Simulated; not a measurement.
# Ge2Fe3Hf, LDA: a self-consistent calculation at fixed positions

Program: an electronic-structure code (development build), plane waves with its own PAW datasets. The cell is a known structure type with other elements put in, then strained and with its atoms displaced. It was generated, and needn't be a real material.

## Input

Lengths are in Å, energies in eV and positions fractional. Keys for the starting density, mixing and convergence are left out.

```yaml
crystal:
  lattice:
    - [2.711341, 4.607539, -0.018748]
    - [-2.670271, 4.583827, -0.030781]
    - [0.007548, -0.017937, 3.34774]
  atoms:
    - { symbol: Ge, position: [0.33843, 0.330924, 0.018074] }
    - { symbol: Ge, position: [0.656299, 0.671731, 0.984112] }
    - { symbol: Fe, position: [0.503354, 0.495546, 0.482771] }
    - { symbol: Fe, position: [0.505289, 0.01428, 0.451755] }
    - { symbol: Fe, position: [0.986844, 0.506041, 0.521939] }
    - { symbol: Hf, position: [0.008021, 0.997077, 0.003581] }
kpoints:
  mp_grid: { grid: [4, 4, 5], shift: [0.5, 0.5, 0.0] }
magnetization:
  spin_polarized: false
scf:
  occupations: { method: fermi_dirac }
  lower_state_search: "off"
hamiltonian:
  pseudopotentials: { kind: paw }
  xc: lda
basis:
  ecutwfc: 420
```

## Result

- Free energy: -37168.9185 eV per cell, -6194.8197 eV per atom (its zero depends on the PAW datasets)
- Energy extrapolated to zero smearing: -37168.8065 eV per cell
- Valence electrons: 102
- k-points at the start of the run: 40
- Spin: not polarised

Electrons near each atom are the smooth valence density's integral over a sphere (radii in Å: Ge 1.40, Fe 1.40, Hf 1.40). The spheres may overlap, only waves up to 11 Å⁻¹ are summed, and the values aren't ionic charges.

| Atom | Electrons |
|---|---|
| Ge 1 | 13.99 |
| Ge 2 | 13.89 |
| Fe 3 | 16.37 |
| Fe 4 | 16.42 |
| Fe 5 | 16.19 |
| Hf 6 | 23.77 |

Long-wave Fourier components of the smooth valence density, as its integral over the cell times exp(-iG·r), in electrons:

| h k l | d, Å | Re | Im |
|---|---|---|---|
| 1 0 0 | 4.662 | -5.10 | 0.60 |
| 0 1 0 | 4.626 | -3.61 | -0.61 |
| 1 1 0 | 4.595 | -3.43 | 0.39 |
| 0 0 1 | 3.348 | 3.03 | -3.89 |
| 0 1 -1 | 2.724 | 20.7 | 5.11 |
| 1 0 -1 | 2.721 | 18.3 | -8.07 |
| 1 1 -1 | 2.720 | 15.4 | -1.73 |
| 1 0 1 | 2.717 | 15.0 | 3.22 |
| 0 1 1 | 2.700 | 16.4 | -2.67 |
| 1 1 1 | 2.692 | 19.6 | -1.19 |
| 1 -1 0 | 2.691 | 23.4 | -3.11 |
| 2 1 0 | 2.673 | 23.1 | -3.75 |
| 1 2 0 | 2.652 | 23.4 | 1.75 |
| 2 0 0 | 2.331 | 36.0 | -1.07 |

This state isn't known to be the ground state.
